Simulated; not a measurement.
# PbTiO3, PBEsol +U: a self-consistent calculation at fixed positions

Program: an electronic-structure code (development build), plane waves with its own PAW datasets. The cell is strained, with displaced atoms. It was generated, and needn't be a real material.

## Input

Lengths are in Å, energies in eV and positions fractional. Keys for the starting density, mixing and convergence are left out.

```yaml
crystal:
  lattice:
    - [3.927156, -0.021175, -0.020953]
    - [-0.021175, 3.938937, -0.007078]
    - [-0.020953, -0.007078, 3.915944]
  atoms:
    - { symbol: Pb, position: [0.004669, 0.98182, 0.954137] }
    - { symbol: Ti, position: [0.486483, 0.48156, 0.519165] }
    - { symbol: O, position: [0.016927, 0.495233, 0.45039] }
    - { symbol: O, position: [0.504511, 0.987663, 0.520321] }
    - { symbol: O, position: [0.522045, 0.470589, 0.965122] }
kpoints:
  mp_grid: { grid: [5, 5, 5], shift: [0.0, 0.0, 0.0] }
magnetization:
  spin_polarized: true
scf:
  occupations: { method: fermi_dirac }
hamiltonian:
  pseudopotentials: { kind: paw }
  xc: pbesol
  hubbard:
    projectors: all-electron-ortho-atomic
    sites:
      - { species: Ti, l: d, u_eff: 4.01 }
      - { species: O, l: p, u_eff: 0.0 }
    v: [{ species: [Ti, O], l: [d, p], v: 1.31, r_cut: 2.101 }]
basis:
  ecutwfc: 420
```

## Result

- Free energy: -15913.2934 eV per cell, -3182.6587 eV per atom (its zero depends on the PAW datasets)
- Energy extrapolated to zero smearing: -15913.2934 eV per cell
- Valence electrons: 44
- k-points at the start of the run: 63
- Spin: collinear, with every site's spin moment under 0.01 μB

Electrons near each atom are the smooth valence density's integral over a sphere (radii in Å: Pb 1.40, Ti 1.40, O 0.95). The spheres may overlap, only waves up to 11 Å⁻¹ are summed, and the values aren't ionic charges.

| Atom | Electrons |
|---|---|
| Pb 1 | 11.81 |
| Ti 2 | 12.26 |
| O 3 | 5.69 |
| O 4 | 5.70 |
| O 5 | 5.74 |

Long-wave Fourier components of the smooth valence density, as the integral over the cell of the density times exp(-iG·r), in electrons:

| h k l | d, Å | Re | Im |
|---|---|---|---|
| 0 1 0 | 3.939 | -4.25 | -0.62 |
| 1 0 0 | 3.927 | -4.28 | -0.72 |
| 0 0 1 | 3.916 | -4.51 | 3.88 |
| 1 -1 0 | 2.796 | 9.13 | -1.50 |
| 1 0 -1 | 2.788 | 9.50 | 2.97 |
| 0 1 -1 | 2.782 | 8.95 | -1.47 |
| 0 1 1 | 2.772 | 8.85 | 2.57 |
| 1 1 0 | 2.766 | 9.11 | 2.26 |
| 1 0 1 | 2.758 | 9.04 | -0.40 |
| 1 -1 -1 | 2.281 | 9.10 | -6.08 |
| 1 -1 1 | 2.270 | 10.2 | 1.03 |
| 1 1 -1 | 2.270 | 10.2 | -4.20 |
| 1 1 1 | 2.248 | 9.68 | 2.92 |
| 0 2 0 | 1.969 | 17.3 | 3.72 |

This state isn't known to be the ground state.
